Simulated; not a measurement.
# KZnTe3, HSE06: a self-consistent calculation at fixed positions

Program: an electronic-structure code (development build), plane waves with its own PAW datasets. The cell is a known structure type with other elements put in, then strained and with its atoms displaced. It was generated, and needn't be a real material.

## Input

Lengths are in Å, energies in eV and positions fractional. Keys for the starting density, mixing and convergence are left out.

```yaml
crystal:
  lattice:
    - [4.755857, 0.05597, -0.062611]
    - [0.05597, 4.741715, 0.076104]
    - [-0.062611, 0.076104, 5.01418]
  atoms:
    - { symbol: K, position: [9.5e-05, 0.979844, 0.018323] }
    - { symbol: Zn, position: [0.470016, 0.453224, 0.51639] }
    - { symbol: Te, position: [0.492785, 0.473077, 0.022565] }
    - { symbol: Te, position: [0.011847, 0.501309, 0.558103] }
    - { symbol: Te, position: [0.503099, 0.978665, 0.557279] }
kpoints:
  mp_grid: { grid: [3, 3, 2], shift: [0, 0, 0] }
magnetization:
  spin_polarized: false
scf:
  occupations: { method: fermi_dirac }
hamiltonian:
  pseudopotentials: { kind: paw }
  xc: hse06
basis:
  ecutwfc: 420
```

## Result

The hybrid ran on the mesh above. Its free energy and density were then corrected to a 4×4×4 mesh, by adding the change that a PBE run showed between the two meshes.

- Free energy: -25807.5846 eV per cell, -5161.5169 eV per atom (its zero depends on the PAW datasets)
- Valence electrons: 69
- k-points at the start of the run: 10
- Spin: not polarised

Electrons near each atom are the smooth valence density's integral over a sphere (radii in Å: K 1.40, Zn 1.40, Te 1.40). The spheres may overlap, only waves up to 11 Å⁻¹ are summed, and the values aren't ionic charges.

| Atom | Electrons |
|---|---|
| K 1 | 7.94 |
| Zn 2 | 12.40 |
| Te 3 | 14.26 |
| Te 4 | 14.38 |
| Te 5 | 14.35 |

Long-wave Fourier components of the smooth valence density, as its integral over the cell times exp(-iG·r), in electrons:

| h k l | d, Å | Re | Im |
|---|---|---|---|
| 0 0 1 | 5.011 | -14.6 | 7.60 |
| 1 0 0 | 4.754 | -15.8 | -3.18 |
| 0 1 0 | 4.739 | -15.5 | -2.41 |
| 0 1 1 | 3.499 | 3.54 | 0.05 |
| 1 0 -1 | 3.495 | 3.76 | 1.78 |
| 1 0 1 | 3.405 | 4.33 | 1.76 |
| 1 1 0 | 3.397 | 2.90 | 6.76 |
| 0 1 -1 | 3.390 | 4.33 | 0.30 |
| 1 -1 0 | 3.316 | 4.02 | -0.66 |
| 1 -1 -1 | 2.818 | 22.6 | 4.54 |
| 1 1 1 | 2.817 | 22.6 | -8.35 |
| 1 1 -1 | 2.807 | 22.4 | 6.17 |
| 1 -1 1 | 2.715 | 20.1 | -9.46 |
| 0 0 2 | 2.506 | 30.8 | -15.1 |

This state isn't known to be the ground state.
